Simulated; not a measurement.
# Rh6Nd2Ga2, a composed functional: a self-consistent calculation at fixed positions

Program: an electronic-structure code (development build), plane waves with its own PAW datasets. The cell is a slab in vacuum. It was generated, and needn't be a real material.

## Input

Lengths are in Å, energies in eV and positions fractional. Keys for the starting density, mixing and convergence are left out.

```yaml
crystal:
  lattice:
    - [4.422174, 0.0, 0.0]
    - [0.00508, 4.613852, 0.0]
    - [0.0, 0.0, 23.60080383]
  atoms:
    - { symbol: Rh, position: [0.501956, 0.980517, 0.36186031] }
    - { symbol: Rh, position: [0.493887, 0.945259, 0.54463069] }
    - { symbol: Rh, position: [0.011324, 0.512933, 0.36015723] }
    - { symbol: Rh, position: [0.985119, 0.449792, 0.55180644] }
    - { symbol: Rh, position: [0.495549, 0.482329, 0.45143606] }
    - { symbol: Rh, position: [0.471474, 0.417027, 0.63584319] }
    - { symbol: Nd, position: [0.986942, 0.960068, 0.45288967] }
    - { symbol: Nd, position: [0.991315, 0.900794, 0.63984278] }
    - { symbol: Ga, position: [0.49187, 0.496233, 0.36299955] }
    - { symbol: Ga, position: [0.479849, 0.457627, 0.54550026] }
kpoints:
  mp_grid: { grid: [4, 4, 1], shift: [0.5, 0.5, 0.0] }
magnetization:
  spin_polarized: false
scf:
  occupations: { method: methfessel_paxton, width: 0.0275 }
  lower_state_search: "off"
hamiltonian:
  pseudopotentials: { kind: paw }
  xc: { exchange: { slater: 0.78, b88: 0.22 }, correlation: pbesol }
efield:
  axis: 3
  dipole_correction: true
basis:
  ecutwfc: 420
```

## Result

- Free energy: -59372.4801 eV per cell, -5937.2480 eV per atom (its zero depends on the PAW datasets)
- Energy extrapolated to zero smearing: -59372.4796 eV per cell
- Valence electrons: 156
- k-points at the start of the run: 8
- Spin: not polarised

Electrons near each atom are the smooth valence density's integral over a sphere (radii in Å: Rh 1.40, Nd 1.40, Ga 1.40). The spheres may overlap, only waves up to 11 Å⁻¹ are summed, and the values aren't ionic charges.

| Atom | Electrons |
|---|---|
| Rh 1 | 16.19 |
| Rh 2 | 16.27 |
| Rh 3 | 16.33 |
| Rh 4 | 16.39 |
| Rh 5 | 16.50 |
| Rh 6 | 16.25 |
| Nd 7 | 11.43 |
| Nd 8 | 11.44 |
| Ga 9 | 13.61 |
| Ga 10 | 13.82 |

Long-wave Fourier components of the smooth valence density, as its integral over the cell times exp(-iG·r), in electrons:

| h k l | d, Å | Re | Im |
|---|---|---|---|
| 0 0 1 | 23.601 | -124 | -7.73 |
| 0 0 2 | 11.800 | 49.8 | 6.81 |
| 0 0 3 | 7.867 | 16.9 | 4.56 |
| 0 0 4 | 5.900 | -39.5 | -19.8 |
| 0 0 5 | 4.720 | 18.7 | 29.0 |
| 0 1 0 | 4.614 | -30.2 | -0.30 |
| 0 1 1 | 4.528 | 28.0 | 3.81 |
| 0 1 -1 | 4.528 | 20.0 | -2.30 |
| 1 0 0 | 4.422 | -29.7 | -3.52 |
| 1 0 1 | 4.346 | 24.9 | 6.31 |
| 1 0 -1 | 4.346 | 23.6 | -1.57 |
| 0 1 2 | 4.297 | -15.3 | -3.93 |
| 0 1 -2 | 4.297 | -3.59 | 0.77 |
| 1 0 2 | 4.141 | -12.4 | -3.97 |

This state isn't known to be the ground state.
